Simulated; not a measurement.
# H4Cl6O2K2, a composed functional: a self-consistent calculation at fixed positions

Program: an electronic-structure code (development build), plane waves with its own PAW datasets. The cell is a known structure type with other elements put in, at an estimated volume. It was generated, and needn't be a real material.

## Input

Lengths are in Å, energies in eV and positions fractional. Keys for the starting density, mixing and convergence are left out.

```yaml
crystal:
  lattice:
    - [4.132068, 0.0, 0.0]
    - [0.0, 8.968436, 0.0]
    - [0.282371, 0.0, 7.717925]
  atoms:
    - { symbol: H, position: [0.3846, 0.7924, 0.3711] }
    - { symbol: H, position: [0.8846, 0.2076, 0.8711] }
    - { symbol: H, position: [0.378, 0.6502, 0.3373] }
    - { symbol: H, position: [0.878, 0.3498, 0.8373] }
    - { symbol: Cl, position: [0.3887, 0.0316, 0.0] }
    - { symbol: Cl, position: [0.8887, 0.9684, 0.5] }
    - { symbol: O, position: [0.3961, 0.7334, 0.2915] }
    - { symbol: O, position: [0.8961, 0.2666, 0.7915] }
    - { symbol: Cl, position: [0.9272, 0.454, 0.4054] }
    - { symbol: Cl, position: [0.4272, 0.546, 0.9054] }
    - { symbol: K, position: [0.9055, 0.7635, 0.1218] }
    - { symbol: K, position: [0.4055, 0.2365, 0.6218] }
    - { symbol: Cl, position: [0.1639, 0.2438, 0.2021] }
    - { symbol: Cl, position: [0.6639, 0.7562, 0.7021] }
kpoints:
  mp_grid: { grid: [4, 2, 3], shift: [0.5, 0.5, 0.5] }
magnetization:
  spin_polarized: false
scf:
  occupations: { method: fermi_dirac, width: 0.0701 }
  lower_state_search: "off"
hamiltonian:
  pseudopotentials: { kind: paw }
  xc: { exchange: r2scan, correlation: pbe }
basis:
  ecutwfc: 500
```

## Result

- Free energy: -10793.7091 eV per cell, -770.9792 eV per atom (its zero depends on the PAW datasets)
- Energy extrapolated to zero smearing: -10793.7091 eV per cell
- Valence electrons: 76
- k-points at the start of the run: 6
- Spin: not polarised

Electrons near each atom are the smooth valence density's integral over a sphere (radii in Å: H 0.66, Cl 1.28, O 0.95, K 1.40). The spheres may overlap, only waves up to 11 Å⁻¹ are summed, and the values aren't ionic charges.

| Atom | Electrons |
|---|---|
| H 1 | 1.58 |
| H 2 | 1.58 |
| H 3 | 1.51 |
| H 4 | 1.51 |
| Cl 5 | 6.08 |
| Cl 6 | 6.08 |
| O 7 | 6.36 |
| O 8 | 6.36 |
| Cl 9 | 6.08 |
| Cl 10 | 6.08 |
| K 11 | 7.88 |
| K 12 | 7.88 |
| Cl 13 | 5.94 |
| Cl 14 | 5.94 |

Long-wave Fourier components of the smooth valence density, as its integral over the cell times exp(-iG·r), in electrons:

| h k l | d, Å | Re | Im |
|---|---|---|---|
| 0 1 0 | 8.968 | 0.38 | 0.00 |
| 0 1 1 | 5.850 | 10.4 | 3.08 |
| 0 1 -1 | 5.850 | -10.4 | 3.08 |
| 0 2 0 | 4.484 | -17.3 | 0.00 |
| 0 2 1 | 3.877 | 0.98 | -5.75 |
| 0 2 -1 | 3.877 | -0.98 | -5.75 |
| 0 0 2 | 3.859 | -4.01 | -1.35 |
| 1 1 0 | 3.751 | -6.51 | -5.15 |
| 1 -1 0 | 3.751 | 6.51 | 5.15 |
| 1 0 1 | 3.698 | -9.26 | -10.0 |
| 1 0 -1 | 3.587 | 5.63 | 2.42 |
| 0 1 2 | 3.545 | 6.25 | -9.54 |
| 0 1 -2 | 3.545 | 6.25 | 9.54 |
| 1 1 1 | 3.418 | -0.93 | -0.08 |

This state isn't known to be the ground state.
